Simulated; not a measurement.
# Zn5Y, revPBE: a self-consistent calculation at fixed positions

Program: an electronic-structure code (development build), plane waves with its own PAW datasets. The cell is a known structure type with other elements put in, at an estimated volume, with no exact symmetry. It was generated, and needn't be a real material.

## Input

Lengths are in Å, energies in eV and positions fractional. Keys for the starting density, mixing and convergence are left out.

```yaml
crystal:
  lattice:
    - [2.68364095, 4.57731046, -0.02363566]
    - [-2.6423167, 4.55345194, 0.07799948]
    - [-0.08589509, 0.02652587, 4.37918816]
  atoms:
    - { symbol: Zn, position: [0.561695, 0.487099, 0.549015] }
    - { symbol: Zn, position: [0.554855, 0.93417, 0.471643] }
    - { symbol: Zn, position: [0.922083, 0.481406, 0.473114] }
    - { symbol: Zn, position: [0.266703, 0.343597, 0.914643] }
    - { symbol: Zn, position: [0.721607, 0.660013, 0.035252] }
    - { symbol: "Y", position: [0.005332, 0.929774, 0.969881] }
kpoints:
  mp_grid: { grid: [4, 4, 4], shift: [0.0, 0.5, 0.0] }
magnetization:
  spin_polarized: false
scf:
  occupations: { method: fermi_dirac, width: 0.0128 }
  lower_state_search: "off"
hamiltonian:
  pseudopotentials: { kind: paw }
  xc: revpbe
basis:
  ecutwfc: 420
```

## Result

- Free energy: -20465.4355 eV per cell, -3410.9059 eV per atom (its zero depends on the PAW datasets)
- Energy extrapolated to zero smearing: -20465.4348 eV per cell
- Valence electrons: 71
- k-points at the start of the run: 32
- Spin: not polarised

Electrons near each atom are the smooth valence density's integral over a sphere (radii in Å: Zn 1.40, Y 1.40). The spheres may overlap, only waves up to 11 Å⁻¹ are summed, and the values aren't ionic charges.

| Atom | Electrons |
|---|---|
| Zn 1 | 11.82 |
| Zn 2 | 11.54 |
| Zn 3 | 12.18 |
| Zn 4 | 11.34 |
| Zn 5 | 11.78 |
| Y 6 | 8.90 |

Long-wave Fourier components of the smooth valence density, as its integral over the cell times exp(-iG·r), in electrons:

| h k l | d, Å | Re | Im |
|---|---|---|---|
| 1 0 0 | 4.617 | -5.18 | 11.7 |
| 0 1 0 | 4.580 | -15.0 | 5.47 |
| 1 1 0 | 4.565 | -17.0 | -6.84 |
| 0 0 1 | 4.377 | -3.65 | 3.88 |
| 0 1 1 | 3.228 | 10.8 | -1.53 |
| 1 0 -1 | 3.221 | 4.82 | -8.08 |
| 1 1 1 | 3.179 | -4.08 | 13.5 |
| 1 1 -1 | 3.140 | 5.24 | 5.00 |
| 1 0 1 | 3.134 | 17.7 | -10.6 |
| 0 1 -1 | 3.103 | -0.46 | 4.54 |
| 1 -1 0 | 2.661 | 12.2 | -2.37 |
| 2 1 0 | 2.653 | 13.9 | -1.73 |
| 1 2 0 | 2.631 | 9.19 | 6.69 |
| 1 -1 -1 | 2.314 | 21.2 | -6.91 |

This state isn't known to be the ground state.
